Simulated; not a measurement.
# KRh2P2Si2Ni2Tb, r2SCAN: a self-consistent calculation at fixed positions

Program: an electronic-structure code (development build), plane waves with its own PAW datasets. The cell is a stack of two films. It was generated, and needn't be a real material.

## Input

Lengths are in Å, energies in eV and positions fractional. Keys for the starting density, mixing and convergence are left out.

```yaml
crystal:
  lattice:
    - [3.916422, 0.012964, -0.008995]
    - [-0.012964, -3.977198, 0.001174]
    - [-0.028273, -0.003691, 12.365629]
  atoms:
    - { symbol: K, position: [0.009313, 0.895328, 0.307701] }
    - { symbol: Rh, position: [0.020461, 0.347867, 0.061839] }
    - { symbol: Rh, position: [0.494637, 0.908057, 0.06066] }
    - { symbol: P, position: [0.491593, 0.363886, 0.473983] }
    - { symbol: P, position: [0.460556, 0.338063, 0.179406] }
    - { symbol: Si, position: [0.541832, 0.711033, 0.72114] }
    - { symbol: Si, position: [0.082832, 0.226153, 0.900702] }
    - { symbol: Ni, position: [0.608616, 0.205411, 0.815534] }
    - { symbol: Ni, position: [0.037904, 0.714843, 0.811937] }
    - { symbol: Tb, position: [0.084015, 0.231429, 0.611296] }
kpoints:
  mp_grid: { grid: [5, 5, 2], shift: [0.5, 0.0, 0.0] }
magnetization:
  spin_polarized: false
scf:
  occupations: { method: fermi_dirac }
  lower_state_search: standard
hamiltonian:
  pseudopotentials: { kind: paw }
  xc: r2scan
basis:
  ecutwfc: 500
```

## Result

- Free energy: -38813.8531 eV per cell, -3881.3853 eV per atom (its zero depends on the PAW datasets)
- Energy extrapolated to zero smearing: -38813.7506 eV per cell
- Valence electrons: 116
- k-points at the start of the run: 26
- Spin: not polarised

Electrons near each atom are the smooth valence density's integral over a sphere (radii in Å: K 1.40, Rh 1.40, P 1.39, Si 1.40, Ni 1.38, Tb 1.40). The spheres may overlap, only waves up to 11 Å⁻¹ are summed, and the values aren't ionic charges.

| Atom | Electrons |
|---|---|
| K 1 | 7.88 |
| Rh 2 | 16.62 |
| Rh 3 | 16.23 |
| P 4 | 4.43 |
| P 5 | 4.76 |
| Si 6 | 3.61 |
| Si 7 | 4.29 |
| Ni 8 | 18.07 |
| Ni 9 | 18.06 |
| Tb 10 | 16.94 |

Long-wave Fourier components of the smooth valence density, as its integral over the cell times exp(-iG·r), in electrons:

| h k l | d, Å | Re | Im |
|---|---|---|---|
| 0 0 1 | 12.366 | 27.0 | 24.7 |
| 0 0 2 | 6.183 | -4.91 | -8.19 |
| 0 0 3 | 4.122 | -10.4 | -20.6 |
| 0 1 0 | 3.977 | 7.23 | -17.9 |
| 1 0 0 | 3.916 | 15.2 | -4.70 |
| 0 1 1 | 3.787 | 9.62 | 2.36 |
| 0 1 -1 | 3.785 | -5.27 | 7.65 |
| 1 0 -1 | 3.739 | -4.30 | -1.56 |
| 1 0 1 | 3.729 | -9.65 | 11.4 |
| 0 1 2 | 3.346 | -17.2 | -8.98 |
| 0 1 -2 | 3.344 | 14.1 | -10.4 |
| 1 0 -2 | 3.315 | 7.27 | -3.52 |
| 1 0 2 | 3.302 | -15.1 | -9.08 |
| 0 0 4 | 3.091 | -9.46 | -54.1 |

This state isn't known to be the ground state.
